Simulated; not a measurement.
# In, a composed functional: a self-consistent calculation at fixed positions

Program: an electronic-structure code (development build), plane waves with its own PAW datasets. The system is an isolated atom, molecule or cluster in a periodic box.

## Input

Lengths are in Å, energies in eV and positions fractional. Keys for the starting density, mixing and convergence are left out.

```yaml
crystal:
  lattice:
    - [8.532701, 0.0, 0.0]
    - [0.0, 8.532701, 0.0]
    - [0.0, 0.0, 8.532701]
  atoms:
    - { symbol: In, position: [0.5, 0.5, 0.5], spin: 1.0 }
kpoints:
  mp_grid: { grid: [1, 1, 1], shift: [0.0, 0.0, 0.0] }
magnetization:
  spin_polarized: true
scf:
  occupations: { method: fermi_dirac }
hamiltonian:
  pseudopotentials: { kind: paw }
  xc: { exchange: { b88: 0.26, pbe: 0.74 }, correlation: pbe }
basis:
  ecutwfc: 420
```

## Result

- Free energy: -5600.6959 eV per cell, -5600.6959 eV per atom (its zero depends on the PAW datasets)
- Energy extrapolated to zero smearing: -5600.5999 eV per cell
- Valence electrons: 13
- k-points at the start of the run: 1
- Spin: collinear
- Total spin moment of the cell: about 1.0 μB

Electrons near each atom are the smooth valence density's integral over a sphere (radii in Å: In 1.40). The spheres may overlap, only waves up to 11 Å⁻¹ are summed, and the values aren't ionic charges. The spin moments are the program's own, from other spheres that don't overlap.

| Atom | Electrons | Spin moment, μB |
|---|---|---|
| In 1 | 11.24 | 0.98 |

Long-wave Fourier components of the smooth valence density, as its integral over the cell times exp(-iG·r), in electrons:

| h k l | d, Å | Re | Im |
|---|---|---|---|
| 0 0 1 | 8.533 | -11.9 | 0.00 |
| 0 1 0 | 8.533 | -11.9 | 0.00 |
| 1 0 0 | 8.533 | -11.9 | 0.00 |
| 0 1 1 | 6.034 | 11.0 | 0.00 |
| 0 1 -1 | 6.034 | 11.0 | 0.00 |
| 1 0 1 | 6.034 | 11.0 | 0.00 |
| 1 0 -1 | 6.034 | 11.0 | 0.00 |
| 1 1 0 | 6.034 | 11.0 | 0.00 |
| 1 -1 0 | 6.034 | 11.0 | 0.00 |
| 1 1 1 | 4.926 | -10.2 | 0.00 |
| 1 1 -1 | 4.926 | -10.2 | 0.00 |
| 1 -1 1 | 4.926 | -10.2 | 0.00 |
| 1 -1 -1 | 4.926 | -10.2 | 0.00 |
| 0 0 2 | 4.266 | 9.57 | 0.00 |

This state isn't known to be the ground state.
